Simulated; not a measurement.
# Yb2Sn6, PBE: a self-consistent calculation at fixed positions

Program: an electronic-structure code (development build), plane waves with its own PAW datasets. The cell is strained, with displaced atoms. It was generated, and needn't be a real material.

## Input

Lengths are in Å, energies in eV and positions fractional. Keys for the starting density, mixing and convergence are left out.

```yaml
crystal:
  lattice:
    - [9.929534, -0.080051, -0.079519]
    - [-0.040026, 4.960213, -0.017758]
    - [-0.03976, -0.017758, 5.027793]
  atoms:
    - { symbol: Yb, position: [0.008631, 0.942918, 0.007136] }
    - { symbol: Yb, position: [0.486667, 0.015229, 0.988382] }
    - { symbol: Sn, position: [0.007478, 0.476685, 0.572446] }
    - { symbol: Sn, position: [0.511481, 0.568715, 0.497887] }
    - { symbol: Sn, position: [0.233611, 0.977444, 0.518489] }
    - { symbol: Sn, position: [0.752979, 0.993759, 0.58702] }
    - { symbol: Sn, position: [0.280448, 0.491773, 0.948773] }
    - { symbol: Sn, position: [0.760475, 0.443367, 0.109278] }
kpoints:
  mp_grid: { grid: [2, 4, 4], shift: [0.5, 0.5, 0.0] }
magnetization:
  spin_polarized: false
scf:
  occupations: { method: fermi_dirac }
  lower_state_search: "off"
hamiltonian:
  pseudopotentials: { kind: paw }
  xc: pbe
basis:
  ecutwfc: 420
```

## Result

- Free energy: -63737.5693 eV per cell, -7967.1962 eV per atom (its zero depends on the PAW datasets)
- Energy extrapolated to zero smearing: -63737.4516 eV per cell
- Valence electrons: 132
- k-points at the start of the run: 16
- Spin: not polarised

Electrons near each atom are the smooth valence density's integral over a sphere (radii in Å: Yb 1.40, Sn 1.40). The spheres may overlap, only waves up to 11 Å⁻¹ are summed, and the values aren't ionic charges.

| Atom | Electrons |
|---|---|
| Yb 1 | 21.95 |
| Yb 2 | 21.97 |
| Sn 3 | 12.13 |
| Sn 4 | 12.13 |
| Sn 5 | 12.13 |
| Sn 6 | 12.11 |
| Sn 7 | 12.15 |
| Sn 8 | 12.09 |

Long-wave Fourier components of the smooth valence density, as its integral over the cell times exp(-iG·r), in electrons:

| h k l | d, Å | Re | Im |
|---|---|---|---|
| 1 0 0 | 9.928 | 0.03 | -2.56 |
| 0 0 1 | 5.027 | 18.0 | 8.97 |
| 2 0 0 | 4.964 | 18.9 | 2.33 |
| 0 1 0 | 4.960 | 18.7 | 5.79 |
| 1 0 -1 | 4.514 | -7.51 | -4.98 |
| 1 -1 0 | 4.466 | -3.41 | -5.05 |
| 1 0 1 | 4.456 | 4.48 | -1.66 |
| 1 1 0 | 4.408 | 4.65 | 0.62 |
| 2 0 -1 | 3.561 | 19.8 | 7.27 |
| 0 1 -1 | 3.544 | 19.8 | -7.78 |
| 2 -1 0 | 3.537 | 13.4 | -11.9 |
| 0 1 1 | 3.518 | 17.3 | 2.51 |
| 2 0 1 | 3.504 | 19.2 | 10.6 |
| 2 1 0 | 3.480 | 17.8 | 6.13 |

This state isn't known to be the ground state.
